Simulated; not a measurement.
# Nb3MgRb, r2SCAN: a self-consistent calculation at fixed positions

Program: an electronic-structure code (development build), plane waves with its own PAW datasets. The cell is a known structure type with other elements put in, then strained and with its atoms displaced. It was generated, and needn't be a real material.

## Input

Lengths are in Å, energies in eV and positions fractional. Keys for the starting density, mixing and convergence are left out.

```yaml
crystal:
  lattice:
    - [4.631565, 0.042443, -0.022309]
    - [0.042443, 4.787475, -0.037399]
    - [-0.022309, -0.037399, 4.662629]
  atoms:
    - { symbol: Nb, position: [0.99787, 0.500706, 0.521807] }
    - { symbol: Nb, position: [0.517024, 0.986037, 0.486142] }
    - { symbol: Nb, position: [0.474082, 0.502584, 0.012259] }
    - { symbol: Mg, position: [0.496731, 0.49015, 0.512834] }
    - { symbol: Rb, position: [0.998334, 0.013851, 0.015031] }
kpoints:
  mp_grid: { grid: [4, 4, 4], shift: [0.5, 0.5, 0.5] }
magnetization:
  spin_polarized: false
scf:
  occupations: { method: fermi_dirac, width: 0.0656 }
  lower_state_search: "off"
hamiltonian:
  pseudopotentials: { kind: paw }
  xc: r2scan
basis:
  ecutwfc: 500
```

## Result

- Free energy: -18883.2151 eV per cell, -3776.6430 eV per atom (its zero depends on the PAW datasets)
- Energy extrapolated to zero smearing: -18883.1675 eV per cell
- Valence electrons: 58
- k-points at the start of the run: 32
- Spin: not polarised

Electrons near each atom are the smooth valence density's integral over a sphere (radii in Å: Nb 1.40, Mg 1.40, Rb 1.40). The spheres may overlap, only waves up to 11 Å⁻¹ are summed, and the values aren't ionic charges.

| Atom | Electrons |
|---|---|
| Nb 1 | 11.33 |
| Nb 2 | 11.27 |
| Nb 3 | 11.32 |
| Mg 4 | 10.59 |
| Rb 5 | 7.63 |

Long-wave Fourier components of the smooth valence density, as its integral over the cell times exp(-iG·r), in electrons:

| h k l | d, Å | Re | Im |
|---|---|---|---|
| 0 1 0 | 4.786 | -12.1 | 0.01 |
| 0 0 1 | 4.662 | -11.9 | -0.17 |
| 1 0 0 | 4.631 | -11.8 | -0.52 |
| 0 1 -1 | 3.366 | 4.59 | 1.64 |
| 1 1 0 | 3.358 | 4.59 | 1.46 |
| 0 1 1 | 3.314 | 4.71 | -2.64 |
| 1 0 -1 | 3.301 | 4.76 | -3.11 |
| 1 -1 0 | 3.299 | 4.70 | 2.80 |
| 1 0 1 | 3.270 | 4.73 | -0.69 |
| 1 1 -1 | 2.748 | 14.8 | 0.53 |
| 1 1 1 | 2.702 | 14.4 | -0.56 |
| 1 -1 1 | 2.698 | 14.4 | 0.11 |
| 1 -1 -1 | 2.688 | 13.9 | 1.17 |
| 0 2 0 | 2.393 | 24.1 | 0.90 |

This state isn't known to be the ground state.
